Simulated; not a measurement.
# Mg2Dy4Si4, PBE: a self-consistent calculation at fixed positions

Program: an electronic-structure code (development build), plane waves with its own PAW datasets. The cell is disordered. It was generated, and needn't be a real material.

## Input

Lengths are in Å, energies in eV and positions fractional. Keys for the starting density, mixing and convergence are left out.

```yaml
crystal:
  lattice:
    - [5.884433, -0.042868, -0.015764]
    - [-0.33594, 6.523922, 0.241993]
    - [0.389264, -0.682968, 6.117054]
  atoms:
    - { symbol: Mg, position: [0.805628, 0.599115, 0.540094] }
    - { symbol: Mg, position: [0.305327, 0.27261, 0.014493] }
    - { symbol: Dy, position: [0.078036, 0.782646, 0.976093] }
    - { symbol: Dy, position: [0.575776, 0.941581, 0.187069] }
    - { symbol: Dy, position: [0.300592, 0.462114, 0.577337] }
    - { symbol: Dy, position: [0.815718, 0.17977, 0.758276] }
    - { symbol: Si, position: [0.752523, 0.359928, 0.196663] }
    - { symbol: Si, position: [0.032289, 0.159888, 0.327672] }
    - { symbol: Si, position: [0.612377, 0.552811, 0.927491] }
    - { symbol: Si, position: [0.300606, 0.917407, 0.582961] }
kpoints:
  mp_grid: { grid: [3, 3, 3], shift: [0.0, 0.0, 0.5] }
magnetization:
  spin_polarized: false
scf:
  occupations: { method: fermi_dirac }
  lower_state_search: "off"
hamiltonian:
  pseudopotentials: { kind: paw }
  xc: pbe
basis:
  ecutwfc: 420
```

## Result

- Free energy: -48799.5728 eV per cell, -4879.9573 eV per atom (its zero depends on the PAW datasets)
- Energy extrapolated to zero smearing: -48798.0672 eV per cell
- Valence electrons: 116
- k-points at the start of the run: 14
- Spin: not polarised

Electrons near each atom are the smooth valence density's integral over a sphere (radii in Å: Mg 1.40, Dy 1.40, Si 1.40). The spheres may overlap, only waves up to 11 Å⁻¹ are summed, and the values aren't ionic charges.

| Atom | Electrons |
|---|---|
| Mg 1 | 9.04 |
| Mg 2 | 9.11 |
| Dy 3 | 17.93 |
| Dy 4 | 17.99 |
| Dy 5 | 17.97 |
| Dy 6 | 17.96 |
| Si 7 | 3.44 |
| Si 8 | 3.36 |
| Si 9 | 3.45 |
| Si 10 | 3.07 |

Long-wave Fourier components of the smooth valence density, as its integral over the cell times exp(-iG·r), in electrons:

| h k l | d, Å | Re | Im |
|---|---|---|---|
| 0 1 0 | 6.508 | 1.31 | -2.68 |
| 0 0 1 | 6.139 | 9.37 | 10.9 |
| 1 0 0 | 5.865 | 1.16 | 0.63 |
| 0 1 -1 | 4.640 | 10.9 | 22.5 |
| 1 -1 0 | 4.479 | -6.42 | 10.1 |
| 1 0 1 | 4.367 | 5.36 | 15.1 |
| 0 1 1 | 4.310 | 35.5 | -7.66 |
| 1 1 0 | 4.244 | 1.32 | 21.0 |
| 1 0 -1 | 4.125 | 5.53 | -18.3 |
| 1 -1 1 | 3.793 | -9.65 | -12.5 |
| 1 1 -1 | 3.502 | 9.79 | -19.6 |
| 1 1 1 | 3.480 | -3.31 | 33.6 |
| 1 -1 -1 | 3.466 | -5.70 | -16.4 |
| 0 2 0 | 3.254 | -2.84 | 5.67 |

This state isn't known to be the ground state.
